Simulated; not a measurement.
# Fe2Nb2O8, a composed functional: a self-consistent calculation at fixed positions

Program: an electronic-structure code (development build), plane waves with its own PAW datasets. The cell is a slab in vacuum. It was generated, and needn't be a real material.

## Input

Lengths are in Å, energies in eV and positions fractional. Keys for the starting density, mixing and convergence are left out.

```yaml
crystal:
  lattice:
    - [4.997912, 0.0, 0.0]
    - [0.121155, -5.577548, 0.0]
    - [0.0, 0.0, 20.64510054]
  atoms:
    - { symbol: Fe, position: [0.246427, 0.351425, 0.47198839] }
    - { symbol: Fe, position: [0.714181, 0.655709, 0.47246038] }
    - { symbol: Nb, position: [0.254728, 0.854493, 0.58828004] }
    - { symbol: Nb, position: [0.767071, 0.194564, 0.58617762] }
    - { symbol: O, position: [0.929037, 0.871356, 0.53277912] }
    - { symbol: O, position: [0.615367, 0.901566, 0.41589369] }
    - { symbol: O, position: [0.074514, 0.095457, 0.41768564] }
    - { symbol: O, position: [0.413839, 0.119035, 0.5377995] }
    - { symbol: O, position: [0.42328, 0.592353, 0.52472824] }
    - { symbol: O, position: [0.10907, 0.609119, 0.41171996] }
    - { symbol: O, position: [0.59162, 0.39897, 0.41667878] }
    - { symbol: O, position: [0.922536, 0.402991, 0.53194173] }
kpoints:
  mp_grid: { grid: [4, 3, 1], shift: [0.5, 0.0, 0.0] }
magnetization:
  spin_polarized: false
scf:
  occupations: { method: fermi_dirac, width: 0.0158 }
  lower_state_search: "off"
hamiltonian:
  pseudopotentials: { kind: paw }
  xc: { exchange: { b88: 0.43, rpw86: 0.57 }, correlation: pbe }
efield:
  axis: 3
  dipole_correction: true
basis:
  ecutwfc: 420
```

## Result

- Free energy: -22712.9061 eV per cell, -1892.7422 eV per atom (its zero depends on the PAW datasets)
- Energy extrapolated to zero smearing: -22712.8978 eV per cell
- Valence electrons: 106
- k-points at the start of the run: 6
- Spin: not polarised

Electrons near each atom are the smooth valence density's integral over a sphere (radii in Å: Fe 1.40, Nb 1.40, O 0.95). The spheres may overlap, only waves up to 11 Å⁻¹ are summed, and the values aren't ionic charges.

| Atom | Electrons |
|---|---|
| Fe 1 | 15.92 |
| Fe 2 | 16.22 |
| Nb 3 | 11.36 |
| Nb 4 | 11.56 |
| O 5 | 5.60 |
| O 6 | 5.26 |
| O 7 | 5.21 |
| O 8 | 5.67 |
| O 9 | 5.67 |
| O 10 | 5.27 |
| O 11 | 5.34 |
| O 12 | 5.74 |

Long-wave Fourier components of the smooth valence density, as its integral over the cell times exp(-iG·r), in electrons:

| h k l | d, Å | Re | Im |
|---|---|---|---|
| 0 0 1 | 20.645 | -96.8 | 0.28 |
| 0 0 2 | 10.323 | 72.8 | 0.59 |
| 0 0 3 | 6.882 | -42.0 | -2.53 |
| 0 1 0 | 5.577 | -7.23 | -0.84 |
| 0 1 1 | 5.385 | 9.78 | 8.72 |
| 0 1 -1 | 5.385 | 7.22 | -7.35 |
| 0 0 4 | 5.161 | 13.5 | 4.41 |
| 1 0 0 | 4.997 | -1.22 | -0.24 |
| 0 1 2 | 4.907 | -13.8 | -14.1 |
| 0 1 -2 | 4.907 | -9.53 | 13.5 |
| 1 0 1 | 4.856 | 1.80 | 0.94 |
| 1 0 -1 | 4.856 | 1.06 | -0.58 |
| 1 0 2 | 4.497 | -2.53 | -1.51 |
| 1 0 -2 | 4.497 | -1.37 | 1.36 |

This state isn't known to be the ground state.
